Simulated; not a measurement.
# PtK2Br6, PBE: a self-consistent calculation at fixed positions

Program: an electronic-structure code (development build), plane waves with its own PAW datasets. The cell is strained, with displaced atoms. It was generated, and needn't be a real material.

## Input

Lengths are in Å, energies in eV and positions fractional. Keys for the starting density, mixing and convergence are left out.

```yaml
crystal:
  lattice:
    - [0.09774, 5.335756, 5.174316]
    - [5.452262, -0.059932, 5.331987]
    - [5.345602, 5.386767, 0.046729]
  atoms:
    - { symbol: Pt, position: [0.987364, 0.96837, 0.0421] }
    - { symbol: K, position: [0.232619, 0.217259, 0.28136] }
    - { symbol: K, position: [0.729785, 0.746827, 0.748793] }
    - { symbol: Br, position: [0.765946, 0.224712, 0.247965] }
    - { symbol: Br, position: [0.19654, 0.806414, 0.210221] }
    - { symbol: Br, position: [0.237988, 0.766625, 0.744832] }
    - { symbol: Br, position: [0.783251, 0.210959, 0.754347] }
    - { symbol: Br, position: [0.236261, 0.262622, 0.773299] }
    - { symbol: Br, position: [0.820569, 0.746261, 0.203716] }
kpoints:
  mp_grid: { grid: [3, 3, 3], shift: [0.5, 0.5, 0.5] }
magnetization:
  spin_polarized: false
scf:
  occupations: { method: fermi_dirac }
  lower_state_search: "off"
hamiltonian:
  pseudopotentials: { kind: paw }
  xc: pbe
basis:
  ecutwfc: 420
```

## Result

- Free energy: -32302.4955 eV per cell, -3589.1662 eV per atom (its zero depends on the PAW datasets)
- Energy extrapolated to zero smearing: -32302.4881 eV per cell
- Valence electrons: 78
- k-points at the start of the run: 14
- Spin: not polarised

Electrons near each atom are the smooth valence density's integral over a sphere (radii in Å: Pt 1.40, K 1.40, Br 1.40). The spheres may overlap, only waves up to 11 Å⁻¹ are summed, and the values aren't ionic charges.

| Atom | Electrons |
|---|---|
| Pt 1 | 17.63 |
| K 2 | 7.78 |
| K 3 | 7.77 |
| Br 4 | 6.06 |
| Br 5 | 6.73 |
| Br 6 | 6.00 |
| Br 7 | 6.05 |
| Br 8 | 6.00 |
| Br 9 | 6.64 |

Long-wave Fourier components of the smooth valence density, as its integral over the cell times exp(-iG·r), in electrons:

| h k l | d, Å | Re | Im |
|---|---|---|---|
| 0 1 0 | 6.272 | 21.1 | 2.92 |
| 1 1 1 | 6.178 | 17.5 | 0.45 |
| 0 0 1 | 6.104 | 17.4 | -3.30 |
| 1 0 0 | 6.025 | 22.3 | 0.79 |
| 1 0 1 | 5.390 | 12.2 | -5.85 |
| 0 1 1 | 5.347 | 11.0 | -0.76 |
| 1 1 0 | 5.226 | 11.5 | 3.26 |
| 1 2 1 | 3.812 | 15.9 | 7.03 |
| 1 -1 0 | 3.798 | 17.5 | -3.05 |
| 1 1 2 | 3.794 | 16.3 | -5.50 |
| 0 1 -1 | 3.792 | 15.5 | 10.2 |
| 2 1 1 | 3.714 | 17.2 | 5.37 |
| 1 0 -1 | 3.667 | 16.4 | 8.35 |
| 1 -1 1 | 3.271 | 5.11 | -5.14 |

This state isn't known to be the ground state.
